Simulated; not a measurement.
# Te4Cu2Ag2La2Al2O6, PBE: a self-consistent calculation at fixed positions

Program: an electronic-structure code (development build), plane waves with its own PAW datasets. The cell is a stack of two films. It was generated, and needn't be a real material.

## Input

Lengths are in Å, energies in eV and positions fractional. Keys for the starting density, mixing and convergence are left out.

```yaml
crystal:
  lattice:
    - [3.971001, -0.068898, -0.119595]
    - [0.060714, -3.494769, 0.049576]
    - [-0.652741, -0.307052, 21.634206]
  atoms:
    - { symbol: Te, position: [0.445969, 0.219795, 0.232795] }
    - { symbol: Te, position: [0.454529, 0.218427, 0.53667] }
    - { symbol: Cu, position: [0.950348, 0.237638, 0.163815] }
    - { symbol: Cu, position: [0.963048, 0.233589, 0.466739] }
    - { symbol: Ag, position: [0.450431, 0.735425, 0.142276] }
    - { symbol: Ag, position: [0.458278, 0.702651, 0.440385] }
    - { symbol: Te, position: [0.97036, 0.734111, 0.067043] }
    - { symbol: Te, position: [0.978419, 0.709243, 0.361004] }
    - { symbol: La, position: [0.789798, 0.358635, 0.75829] }
    - { symbol: La, position: [0.7856, 0.338676, 0.936594] }
    - { symbol: Al, position: [0.279555, 0.841256, 0.666099] }
    - { symbol: Al, position: [0.288626, 0.827271, 0.850833] }
    - { symbol: O, position: [0.294953, 0.850396, 0.755327] }
    - { symbol: O, position: [0.284621, 0.816413, 0.943602] }
    - { symbol: O, position: [0.266239, 0.342259, 0.666209] }
    - { symbol: O, position: [0.293076, 0.363872, 0.848461] }
    - { symbol: O, position: [0.770726, 0.868788, 0.663751] }
    - { symbol: O, position: [0.802163, 0.823497, 0.848943] }
kpoints:
  mp_grid: { grid: [5, 5, 1], shift: [0.0, 0.0, 0.0] }
magnetization:
  spin_polarized: false
scf:
  occupations: { method: fermi_dirac }
  lower_state_search: "off"
hamiltonian:
  pseudopotentials: { kind: paw }
  xc: pbe
basis:
  ecutwfc: 420
```

## Result

- Free energy: -73342.7938 eV per cell, -4074.5997 eV per atom (its zero depends on the PAW datasets)
- Energy extrapolated to zero smearing: -73342.6989 eV per cell
- Valence electrons: 204
- k-points at the start of the run: 13
- Spin: not polarised

Electrons near each atom are the smooth valence density's integral over a sphere (radii in Å: Te 1.40, Cu 1.40, Ag 1.40, La 1.40, Al 1.40, O 0.95). The spheres may overlap, only waves up to 11 Å⁻¹ are summed, and the values aren't ionic charges.

| Atom | Electrons |
|---|---|
| Te 1 | 14.25 |
| Te 2 | 14.17 |
| Cu 3 | 18.82 |
| Cu 4 | 18.72 |
| Ag 5 | 18.52 |
| Ag 6 | 18.40 |
| Te 7 | 14.29 |
| Te 8 | 14.09 |
| La 9 | 8.19 |
| La 10 | 8.20 |
| Al 11 | 3.91 |
| Al 12 | 4.31 |
| O 13 | 5.75 |
| O 14 | 5.65 |
| O 15 | 5.81 |
| O 16 | 5.91 |
| O 17 | 5.64 |
| O 18 | 5.77 |

Long-wave Fourier components of the smooth valence density, as its integral over the cell times exp(-iG·r), in electrons:

| h k l | d, Å | Re | Im |
|---|---|---|---|
| 0 0 1 | 21.598 | -6.52 | -24.5 |
| 0 0 2 | 10.799 | 7.95 | -7.27 |
| 0 0 3 | 7.199 | -49.9 | -30.1 |
| 0 0 4 | 5.399 | -9.20 | 41.9 |
| 0 0 5 | 4.319 | -7.50 | 2.50 |
| 1 0 0 | 3.964 | 3.68 | -3.85 |
| 1 0 -1 | 3.942 | 9.96 | 8.82 |
| 1 0 1 | 3.857 | 9.40 | -1.67 |
| 1 0 -2 | 3.797 | 7.58 | -5.13 |
| 1 0 2 | 3.650 | 4.45 | 8.11 |
| 0 0 6 | 3.600 | 13.7 | 11.1 |
| 1 0 -3 | 3.565 | 9.21 | 25.0 |
| 0 1 0 | 3.492 | -2.89 | -1.97 |
| 0 1 1 | 3.464 | 1.64 | 18.1 |

This state isn't known to be the ground state.
